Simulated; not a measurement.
# OH2, a composed functional: a self-consistent calculation at fixed positions

Program: an electronic-structure code (development build), plane waves with its own PAW datasets. The system is an isolated atom, molecule or cluster in a periodic box.

## Input

Lengths are in Å, energies in eV and positions fractional. Keys for the starting density, mixing and convergence are left out.

```yaml
crystal:
  lattice:
    - [12.600964, 0.0, 0.0]
    - [0.0, 12.58651, 0.0]
    - [0.0, 0.0, 13.015196]
  atoms:
    - { symbol: O, position: [0.533921571, 0.494315896, 0.523621121] }
    - { symbol: H, position: [0.515239486, 0.533386347, 0.451244653] }
    - { symbol: H, position: [0.466078429, 0.466613653, 0.548755347] }
kpoints:
  mp_grid: { grid: [1, 1, 1], shift: [0.0, 0.0, 0.0] }
magnetization:
  spin_polarized: false
scf:
  occupations: { method: methfessel_paxton, width: 0.1074 }
  lower_state_search: "off"
hamiltonian:
  pseudopotentials: { kind: paw }
  xc: { exchange: { pbe: 0.65, b88: 0.35 }, correlation: pbe }
basis:
  ecutwfc: 420
```

## Result

- Free energy: -599.4533 eV per cell, -199.8178 eV per atom (its zero depends on the PAW datasets)
- Energy extrapolated to zero smearing: -599.4533 eV per cell
- Valence electrons: 8
- k-points at the start of the run: 1
- Spin: not polarised

Electrons near each atom are the smooth valence density's integral over a sphere (radii in Å: O 0.95, H 0.66). The spheres may overlap, only waves up to 11 Å⁻¹ are summed, and the values aren't ionic charges.

| Atom | Electrons |
|---|---|
| O 1 | 5.83 |
| H 2 | 0.79 |
| H 3 | 1.02 |

Long-wave Fourier components of the smooth valence density, as its integral over the cell times exp(-iG·r), in electrons:

| h k l | d, Å | Re | Im |
|---|---|---|---|
| 0 0 1 | 13.015 | -7.70 | 0.95 |
| 1 0 0 | 12.601 | -7.66 | 1.29 |
| 0 1 0 | 12.586 | -7.78 | -0.23 |
| 1 0 1 | 9.053 | 7.23 | -2.15 |
| 1 0 -1 | 9.053 | 7.52 | -0.34 |
| 0 1 1 | 9.048 | 7.57 | -0.71 |
| 0 1 -1 | 9.048 | 7.40 | 1.15 |
| 1 1 0 | 8.905 | 7.46 | -1.04 |
| 1 -1 0 | 8.905 | 7.42 | -1.47 |
| 1 1 1 | 7.349 | -7.13 | 1.89 |
| 1 1 -1 | 7.349 | -7.25 | 0.12 |
| 1 -1 1 | 7.349 | -6.92 | 2.31 |
| 1 -1 -1 | 7.349 | -7.37 | 0.54 |
| 0 0 2 | 6.508 | 6.88 | -1.77 |

This state isn't known to be the ground state.
